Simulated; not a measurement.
# O4Ti2Fe2, PBE: a self-consistent calculation at fixed positions

Program: an electronic-structure code (development build), plane waves with its own PAW datasets. The cell is disordered. It was generated, and needn't be a real material.

## Input

Lengths are in Å, energies in eV and positions fractional. Keys for the starting density, mixing and convergence are left out.

```yaml
crystal:
  lattice:
    - [3.838846, -0.534166, 0.361543]
    - [0.056722, 4.60083, -0.369331]
    - [0.028253, -0.053375, 4.301365]
  atoms:
    - { symbol: O, position: [0.265446, 0.613257, 0.252472] }
    - { symbol: Ti, position: [0.902464, 0.630824, 0.685287] }
    - { symbol: Ti, position: [0.325017, 0.07785, 0.926502] }
    - { symbol: O, position: [0.477947, 0.331023, 0.539378] }
    - { symbol: O, position: [0.361751, 0.535, 0.887154] }
    - { symbol: O, position: [0.907539, 0.123896, 0.661968] }
    - { symbol: Fe, position: [0.73346, 0.854167, 0.223576] }
    - { symbol: Fe, position: [0.840811, 0.357603, 0.165329] }
kpoints:
  mp_grid: { grid: [5, 4, 4], shift: [0.5, 0.5, 0.0] }
magnetization:
  spin_polarized: false
scf:
  occupations: { method: fermi_dirac }
  lower_state_search: "off"
hamiltonian:
  pseudopotentials: { kind: paw }
  xc: pbe
basis:
  ecutwfc: 420
```

## Result

- Free energy: -16221.8715 eV per cell, -2027.7339 eV per atom (its zero depends on the PAW datasets)
- Energy extrapolated to zero smearing: -16221.7452 eV per cell
- Valence electrons: 80
- k-points at the start of the run: 40
- Spin: not polarised

Electrons near each atom are the smooth valence density's integral over a sphere (radii in Å: O 0.95, Ti 1.40, Fe 1.40). The spheres may overlap, only waves up to 11 Å⁻¹ are summed, and the values aren't ionic charges.

| Atom | Electrons |
|---|---|
| O 1 | 5.68 |
| Ti 2 | 11.37 |
| Ti 3 | 11.27 |
| O 4 | 5.64 |
| O 5 | 5.69 |
| O 6 | 5.59 |
| Fe 7 | 16.11 |
| Fe 8 | 16.38 |

Long-wave Fourier components of the smooth valence density, as its integral over the cell times exp(-iG·r), in electrons:

| h k l | d, Å | Re | Im |
|---|---|---|---|
| 0 1 0 | 4.561 | -6.10 | -1.17 |
| 0 0 1 | 4.266 | 9.65 | -8.53 |
| 1 0 0 | 3.843 | 4.47 | 14.5 |
| 0 1 -1 | 3.248 | -0.96 | -2.60 |
| 1 -1 0 | 3.136 | -0.74 | 0.10 |
| 0 1 1 | 2.998 | 6.37 | -1.87 |
| 1 0 1 | 2.992 | 12.4 | -3.10 |
| 1 1 0 | 2.774 | -6.36 | 1.33 |
| 1 0 -1 | 2.735 | -15.7 | -3.65 |
| 1 -1 1 | 2.698 | 8.70 | 6.59 |
| 1 -1 -1 | 2.385 | -17.0 | -4.26 |
| 1 1 1 | 2.343 | -4.53 | -7.73 |
| 1 1 -1 | 2.309 | -1.06 | -9.15 |
| 0 2 0 | 2.280 | 0.05 | 2.53 |

This state isn't known to be the ground state.
